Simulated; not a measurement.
# EuSe, PBE0: a self-consistent calculation at fixed positions

Program: an electronic-structure code (development build), plane waves with its own PAW datasets. The cell matches entry 1537358 of the Crystallography Open Database, at 1.011 times its volume per atom.

## Input

Lengths are in Å, energies in eV and positions fractional. Keys for the starting density, mixing and convergence are left out.

```yaml
crystal:
  lattice:
    - [0.0, 3.100669, 3.100669]
    - [3.100669, 0.0, 3.100669]
    - [3.100669, 3.100669, 0.0]
  atoms:
    - { symbol: Eu, position: [0.0, 0.0, 0.0], spin: 7.0 }
    - { symbol: Se, position: [0.5, 0.5, 0.5] }
kpoints:
  mp_grid: { grid: [5, 5, 5], shift: [0, 0, 0] }
magnetization:
  spin_polarized: true
scf:
  occupations: { method: gaussian, width: 0.0871 }
hamiltonian:
  pseudopotentials: { kind: paw }
  xc: pbe0
basis:
  ecutwfc: 420
```

## Result

- Free energy: -14242.1108 eV per cell, -7121.0554 eV per atom (its zero depends on the PAW datasets)
- Energy extrapolated to zero smearing: -14242.1108 eV per cell
- Valence electrons: 33
- k-points at the start of the run: 10
- Spin: collinear
- Total spin moment of the cell: about 7.0 μB

Electrons near each atom are the smooth valence density's integral over a sphere (radii in Å: Eu 1.40, Se 1.40). The spheres may overlap, only waves up to 11 Å⁻¹ are summed, and the values aren't ionic charges. The spin moments are the program's own, from other spheres that don't overlap.

| Atom | Electrons | Spin moment, μB |
|---|---|---|
| Eu 1 | 14.84 | 6.92 |
| Se 2 | 15.15 | -0.06 |

Long-wave Fourier components of the smooth valence density, as its integral over the cell times exp(-iG·r), in electrons:

| h k l | d, Å | Re | Im |
|---|---|---|---|
| 0 0 1 | 3.580 | -0.96 | 0.00 |
| 0 1 0 | 3.580 | -0.96 | 0.00 |
| 1 0 0 | 3.580 | -0.96 | 0.00 |
| 1 1 1 | 3.580 | -0.96 | 0.00 |
| 0 1 1 | 3.101 | 21.3 | 0.00 |
| 1 0 1 | 3.101 | 21.3 | 0.00 |
| 1 1 0 | 3.101 | 21.3 | 0.00 |
| 0 1 -1 | 2.192 | 15.4 | 0.00 |
| 1 0 -1 | 2.192 | 15.4 | 0.00 |
| 1 1 2 | 2.192 | 15.4 | 0.00 |
| 1 2 1 | 2.192 | 15.4 | 0.00 |
| 1 -1 0 | 2.192 | 15.4 | 0.00 |
| 2 1 1 | 2.192 | 15.4 | 0.00 |
| 0 1 2 | 1.870 | -1.72 | 0.00 |

This state isn't known to be the ground state.
